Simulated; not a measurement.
# Nd2Cu2O2S2, PBE: a self-consistent calculation at fixed positions

Program: an electronic-structure code (development build), plane waves with its own PAW datasets. The cell is strained, with displaced atoms. It was generated, and needn't be a real material.

## Input

Lengths are in Å, energies in eV and positions fractional. Keys for the starting density, mixing and convergence are left out.

```yaml
crystal:
  lattice:
    - [3.992105, -0.006648, 0.000119]
    - [-0.006648, 3.999821, -0.000444]
    - [0.000256, -0.000956, 8.578183]
  atoms:
    - { symbol: Nd, position: [0.248431, 0.246181, 0.141744] }
    - { symbol: Nd, position: [0.749073, 0.741384, 0.850598] }
    - { symbol: Cu, position: [0.250962, 0.755401, 0.500471] }
    - { symbol: Cu, position: [0.741349, 0.258662, 0.501752] }
    - { symbol: O, position: [0.252493, 0.759407, 0.001674] }
    - { symbol: O, position: [0.752344, 0.255895, 0.000941] }
    - { symbol: S, position: [0.252308, 0.250033, 0.664164] }
    - { symbol: S, position: [0.748374, 0.76478, 0.335349] }
kpoints:
  mp_grid: { grid: [5, 5, 2], shift: [0.0, 0.5, 0.0] }
magnetization:
  spin_polarized: false
scf:
  occupations: { method: fermi_dirac }
  lower_state_search: "off"
hamiltonian:
  pseudopotentials: { kind: paw }
  xc: pbe
basis:
  ecutwfc: 420
```

## Result

- Free energy: -30858.6170 eV per cell, -3857.3271 eV per atom (its zero depends on the PAW datasets)
- Energy extrapolated to zero smearing: -30857.9998 eV per cell
- Valence electrons: 90
- k-points at the start of the run: 26
- Spin: not polarised

Electrons near each atom are the smooth valence density's integral over a sphere (radii in Å: Nd 1.40, Cu 1.40, O 0.95, S 1.32). The spheres may overlap, only waves up to 11 Å⁻¹ are summed, and the values aren't ionic charges.

| Atom | Electrons |
|---|---|
| Nd 1 | 11.58 |
| Nd 2 | 11.54 |
| Cu 3 | 18.48 |
| Cu 4 | 18.48 |
| O 5 | 5.68 |
| O 6 | 5.68 |
| S 7 | 5.39 |
| S 8 | 5.38 |

Long-wave Fourier components of the smooth valence density, as its integral over the cell times exp(-iG·r), in electrons:

| h k l | d, Å | Re | Im |
|---|---|---|---|
| 0 0 1 | 8.578 | -15.2 | 0.51 |
| 0 0 2 | 4.289 | 35.0 | -0.88 |
| 0 1 0 | 4.000 | -0.12 | -0.01 |
| 1 0 0 | 3.992 | -1.05 | -0.01 |
| 0 1 -1 | 3.625 | 6.76 | 0.48 |
| 0 1 1 | 3.625 | -6.50 | -1.11 |
| 1 0 1 | 3.619 | -5.91 | -0.40 |
| 1 0 -1 | 3.619 | 7.93 | -0.15 |
| 0 1 -2 | 2.925 | 16.6 | -0.33 |
| 0 1 2 | 2.925 | -17.1 | -0.84 |
| 1 0 2 | 2.922 | -17.3 | -0.70 |
| 1 0 -2 | 2.922 | 15.6 | -0.56 |
| 0 0 3 | 2.859 | -26.3 | -0.42 |
| 1 -1 0 | 2.830 | -20.1 | -2.40 |

This state isn't known to be the ground state.
